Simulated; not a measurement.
# UN, LDA +U: a self-consistent calculation at fixed positions

Program: an electronic-structure code (development build), plane waves with its own PAW datasets. The cell is a known structure type with other elements put in, at an estimated volume. It was generated, and needn't be a real material.

## Input

Lengths are in Å, energies in eV and positions fractional. Keys for the starting density, mixing and convergence are left out.

```yaml
crystal:
  lattice:
    - [0.0, 2.55938423, 2.55938423]
    - [2.55938423, 0.0, 2.55938423]
    - [2.55938423, 2.55938423, 0.0]
  atoms:
    - { symbol: U, position: [0.0, 0.0, 0.0], spin: 3.0 }
    - { symbol: "N", position: [0.5, 0.5, 0.5] }
kpoints:
  mp_grid: { grid: [6, 6, 6], shift: [0.0, 0.0, 0.0] }
magnetization:
  spin_polarized: true
scf:
  occupations: { method: fermi_dirac }
hamiltonian:
  pseudopotentials: { kind: paw }
  xc: lda
  hubbard:
    projectors: all-electron-ortho-atomic
    sites: [{ species: U, l: f, u_eff: 2.26 }]
basis:
  ecutwfc: 420
```

## Result

- Free energy: -14087.8867 eV per cell, -7043.9433 eV per atom (its zero depends on the PAW datasets)
- Energy extrapolated to zero smearing: -14087.8661 eV per cell
- Valence electrons: 19
- k-points at the start of the run: 112 (the crystal's symmetry wasn't imposed)
- Spin: collinear
- Total spin moment of the cell: about 2.1 μB

Electrons near each atom are the smooth valence density's integral over a sphere (radii in Å: U 1.40, N 1.02). The spheres may overlap, only waves up to 11 Å⁻¹ are summed, and the values aren't ionic charges. The spin moments are the program's own, from other spheres that don't overlap.

| Atom | Electrons | Spin moment, μB |
|---|---|---|
| U 1 | 10.87 | 1.85 |
| N 2 | 4.77 | -0.08 |

Eigenvalues of the Hubbard occupation matrices (spin up; spin down):

- U 1 5f: 0.06 0.08 0.12 0.12 0.12 0.93 0.93; 0.02 0.02 0.03 0.04 0.06 0.06 0.06

Long-wave Fourier components of the smooth valence density, as the integral over the cell of the density times exp(-iG·r), in electrons:

| h k l | d, Å | Re | Im |
|---|---|---|---|
| 0 0 1 | 2.955 | 1.93 | 0.00 |
| 0 1 0 | 2.955 | 1.93 | 0.00 |
| 1 0 0 | 2.955 | 1.93 | 0.00 |
| 1 1 1 | 2.955 | 1.93 | 0.00 |
| 0 1 1 | 2.559 | 6.98 | 0.00 |
| 1 0 1 | 2.559 | 6.98 | 0.00 |
| 1 1 0 | 2.559 | 6.98 | 0.00 |
| 0 1 -1 | 1.810 | 3.02 | 0.00 |
| 1 0 -1 | 1.810 | 2.91 | 0.00 |
| 1 1 2 | 1.810 | 2.91 | 0.00 |
| 1 2 1 | 1.810 | 2.91 | 0.00 |
| 1 -1 0 | 1.810 | 2.91 | 0.00 |
| 2 1 1 | 1.810 | 3.02 | 0.00 |
| 0 1 2 | 1.543 | -0.64 | 0.00 |

This state isn't known to be the ground state. An open f shell has many self-consistent states, and a run often ends in a higher one.
